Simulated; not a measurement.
# HfS3, PBE: a self-consistent calculation at fixed positions

Program: an electronic-structure code (development build), plane waves with its own PAW datasets. The system is an isolated atom, molecule or cluster in a periodic box.

## Input

Lengths are in Å, energies in eV and positions fractional. Keys for the starting density, mixing and convergence are left out.

```yaml
crystal:
  lattice:
    - [14.789836, 0.0, 0.0]
    - [0.0, 13.343681, 0.0]
    - [0.0, 0.0, 14.448395]
  atoms:
    - { symbol: Hf, position: [0.517049887, 0.435120778, 0.466979559] }
    - { symbol: S, position: [0.630152449, 0.590069271, 0.458298883] }
    - { symbol: S, position: [0.369847551, 0.482609281, 0.378587695] }
    - { symbol: S, position: [0.483908559, 0.409930729, 0.621412305] }
kpoints:
  mp_grid: { grid: [1, 1, 1], shift: [0.0, 0.0, 0.0] }
magnetization:
  spin_polarized: false
scf:
  occupations: { method: cold, width: 0.0397 }
  lower_state_search: "off"
hamiltonian:
  pseudopotentials: { kind: paw }
  xc: pbe
basis:
  ecutwfc: 420
```

## Result

- Free energy: -18425.0069 eV per cell, -4606.2517 eV per atom (its zero depends on the PAW datasets)
- Energy extrapolated to zero smearing: -18425.0047 eV per cell
- Valence electrons: 44
- k-points at the start of the run: 1
- Spin: not polarised

Electrons near each atom are the smooth valence density's integral over a sphere (radii in Å: Hf 1.40, S 1.32). The spheres may overlap, only waves up to 11 Å⁻¹ are summed, and the values aren't ionic charges.

| Atom | Electrons |
|---|---|
| Hf 1 | 23.81 |
| S 2 | 4.94 |
| S 3 | 4.97 |
| S 4 | 5.18 |

Long-wave Fourier components of the smooth valence density, as its integral over the cell times exp(-iG·r), in electrons:

| h k l | d, Å | Re | Im |
|---|---|---|---|
| 1 0 0 | 14.790 | -38.9 | 1.98 |
| 0 0 1 | 14.448 | -38.7 | -6.59 |
| 0 1 0 | 13.344 | -38.7 | -10.4 |
| 1 0 1 | 10.335 | 33.6 | 1.62 |
| 1 0 -1 | 10.335 | 35.4 | -7.78 |
| 1 1 0 | 9.907 | 32.2 | 9.61 |
| 1 -1 0 | 9.907 | 36.3 | -12.1 |
| 0 1 1 | 9.803 | 34.7 | 15.4 |
| 0 1 -1 | 9.803 | 33.6 | 2.63 |
| 1 1 1 | 8.171 | -28.2 | -11.4 |
| 1 1 -1 | 8.171 | -29.5 | -3.09 |
| 1 -1 1 | 8.171 | -30.7 | 6.73 |
| 1 -1 -1 | 8.171 | -33.6 | 17.1 |
| 2 0 0 | 7.395 | 27.6 | -3.76 |

This state isn't known to be the ground state.
